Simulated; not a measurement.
# Ba6In4Br4O10, r2SCAN: a self-consistent calculation at fixed positions

Program: an electronic-structure code (development build), plane waves with its own PAW datasets. The cell is a slab in vacuum. It was generated, and needn't be a real material.

## Input

Lengths are in Å, energies in eV and positions fractional. Keys for the starting density, mixing and convergence are left out.

```yaml
crystal:
  lattice:
    - [12.540033, 0.0, 0.0]
    - [0.6053, 4.276599, 0.0]
    - [0.0, 0.0, 17.068765]
  atoms:
    - { symbol: Ba, position: [0.045009, 0.420194, 0.19645] }
    - { symbol: Ba, position: [0.088222, 0.328398, 0.440289] }
    - { symbol: Ba, position: [0.342791, 0.284834, 0.148357] }
    - { symbol: Ba, position: [0.402145, 0.23009, 0.393429] }
    - { symbol: Ba, position: [0.732363, 0.576606, 0.230794] }
    - { symbol: Ba, position: [0.782834, 0.492495, 0.474004] }
    - { symbol: In, position: [0.865322, 0.03634, 0.090425] }
    - { symbol: In, position: [0.906004, 0.96496, 0.338427] }
    - { symbol: In, position: [0.178255, 0.895214, 0.050429] }
    - { symbol: In, position: [0.215232, 0.849087, 0.300196] }
    - { symbol: Br, position: [0.615795, 0.151095, 0.118297] }
    - { symbol: Br, position: [0.659457, 0.103205, 0.3643] }
    - { symbol: Br, position: [0.412576, 0.794297, 0.023215] }
    - { symbol: Br, position: [0.465217, 0.695348, 0.263091] }
    - { symbol: O, position: [0.846479, 0.565853, 0.089987] }
    - { symbol: O, position: [0.884638, 0.500768, 0.338862] }
    - { symbol: O, position: [0.859746, 0.060808, 0.218083] }
    - { symbol: O, position: [0.905703, 0.966808, 0.456146] }
    - { symbol: O, position: [0.189086, 0.393978, 0.042296] }
    - { symbol: O, position: [0.245147, 0.294531, 0.295576] }
    - { symbol: O, position: [0.208982, 0.83638, 0.172671] }
    - { symbol: O, position: [0.260563, 0.730192, 0.412952] }
    - { symbol: O, position: [0.011169, 0.981338, 0.073305] }
    - { symbol: O, position: [0.066485, 0.916256, 0.318427] }
kpoints:
  mp_grid: { grid: [2, 4, 1], shift: [0.5, 0.5, 0.0] }
magnetization:
  spin_polarized: false
scf:
  occupations: { method: fermi_dirac, width: 0.0129 }
  lower_state_search: "off"
hamiltonian:
  pseudopotentials: { kind: paw }
  xc: r2scan
basis:
  ecutwfc: 500
```

## Result

- Free energy: -75113.3198 eV per cell, -3129.7217 eV per atom (its zero depends on the PAW datasets)
- Energy extrapolated to zero smearing: -75113.3198 eV per cell
- Valence electrons: 200
- k-points at the start of the run: 4
- Spin: not polarised

Electrons near each atom are the smooth valence density's integral over a sphere (radii in Å: Ba 1.40, In 1.40, Br 1.40, O 0.95). The spheres may overlap, only waves up to 11 Å⁻¹ are summed, and the values aren't ionic charges.

| Atom | Electrons |
|---|---|
| Ba 1 | 7.33 |
| Ba 2 | 7.30 |
| Ba 3 | 7.42 |
| Ba 4 | 7.39 |
| Ba 5 | 7.42 |
| Ba 6 | 7.39 |
| In 7 | 11.80 |
| In 8 | 11.87 |
| In 9 | 11.44 |
| In 10 | 12.06 |
| Br 11 | 6.12 |
| Br 12 | 6.19 |
| Br 13 | 6.11 |
| Br 14 | 6.18 |
| O 15 | 5.61 |
| O 16 | 5.70 |
| O 17 | 5.68 |
| O 18 | 5.67 |
| O 19 | 5.61 |
| O 20 | 5.70 |
| O 21 | 5.69 |
| O 22 | 5.63 |
| O 23 | 5.77 |
| O 24 | 5.82 |

Long-wave Fourier components of the smooth valence density, as its integral over the cell times exp(-iG·r), in electrons:

| h k l | d, Å | Re | Im |
|---|---|---|---|
| 0 0 1 | 17.069 | 5.69 | -128 |
| 1 0 0 | 12.416 | 42.3 | -13.6 |
| 1 0 1 | 10.041 | -9.48 | -37.3 |
| 1 0 -1 | 10.041 | 6.75 | 14.4 |
| 0 0 2 | 8.534 | -3.18 | 1.80 |
| 1 0 2 | 7.033 | 7.26 | -1.09 |
| 1 0 -2 | 7.033 | 0.90 | 0.39 |
| 2 0 0 | 6.208 | -24.2 | 19.9 |
| 2 0 1 | 5.834 | 10.3 | 9.56 |
| 2 0 -1 | 5.834 | -13.9 | -21.4 |
| 0 0 3 | 5.690 | 18.1 | -42.3 |
| 1 0 3 | 5.172 | 4.00 | -32.7 |
| 1 0 -3 | 5.172 | 3.73 | -3.89 |
| 2 0 2 | 5.020 | -2.04 | 5.29 |

This state isn't known to be the ground state.
